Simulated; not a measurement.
# Si2HRu2, r2SCAN: a self-consistent calculation at fixed positions

Program: an electronic-structure code (development build), plane waves with its own PAW datasets. The cell is a known structure type with other elements put in, at an estimated volume. It was generated, and needn't be a real material.

## Input

Lengths are in Å, energies in eV and positions fractional. Keys for the starting density, mixing and convergence are left out.

```yaml
crystal:
  lattice:
    - [0.0, 3.651795, 0.0]
    - [3.651795, 0.0, 0.0]
    - [1.825898, 1.825898, -4.509414]
  atoms:
    - { symbol: Si, position: [0.377, 0.377, 0.246] }
    - { symbol: Si, position: [0.623, 0.623, 0.754] }
    - { symbol: H, position: [0.0, 0.0, 0.0] }
    - { symbol: Ru, position: [0.75, 0.25, 0.5] }
    - { symbol: Ru, position: [0.25, 0.75, 0.5] }
kpoints:
  mp_grid: { grid: [5, 5, 4], shift: [0.5, 0.5, 0.0] }
magnetization:
  spin_polarized: false
scf:
  occupations: { method: fermi_dirac }
  lower_state_search: "off"
hamiltonian:
  pseudopotentials: { kind: paw }
  xc: r2scan
basis:
  ecutwfc: 500
```

## Result

- Free energy: -13070.6810 eV per cell, -2614.1362 eV per atom (its zero depends on the PAW datasets)
- Energy extrapolated to zero smearing: -13070.6526 eV per cell
- Valence electrons: 41
- k-points at the start of the run: 33
- Spin: not polarised

Electrons near each atom are the smooth valence density's integral over a sphere (radii in Å: Si 1.40, H 0.66, Ru 1.40). The spheres may overlap, only waves up to 11 Å⁻¹ are summed, and the values aren't ionic charges.

| Atom | Electrons |
|---|---|
| Si 1 | 5.13 |
| Si 2 | 5.13 |
| H 3 | 0.44 |
| Ru 4 | 16.30 |
| Ru 5 | 16.30 |

Long-wave Fourier components of the smooth valence density, as its integral over the cell times exp(-iG·r), in electrons:

| h k l | d, Å | Re | Im |
|---|---|---|---|
| 0 0 1 | 4.509 | -24.5 | 0.00 |
| 0 1 0 | 3.385 | -1.48 | 0.00 |
| 0 1 1 | 3.385 | -1.48 | 0.00 |
| 1 0 0 | 3.385 | -1.48 | 0.00 |
| 1 0 1 | 3.385 | -1.48 | 0.00 |
| 1 1 1 | 2.582 | -14.8 | 0.00 |
| 1 -1 0 | 2.582 | -14.8 | 0.00 |
| 0 1 2 | 2.321 | 1.07 | 0.00 |
| 1 0 2 | 2.321 | 1.07 | 0.00 |
| 0 1 -1 | 2.321 | 1.07 | 0.00 |
| 1 0 -1 | 2.321 | 1.07 | 0.00 |
| 0 0 2 | 2.255 | 13.8 | 0.00 |
| 1 1 2 | 2.241 | 14.3 | 0.00 |
| 1 -1 1 | 2.241 | 14.3 | 0.00 |

This state isn't known to be the ground state.
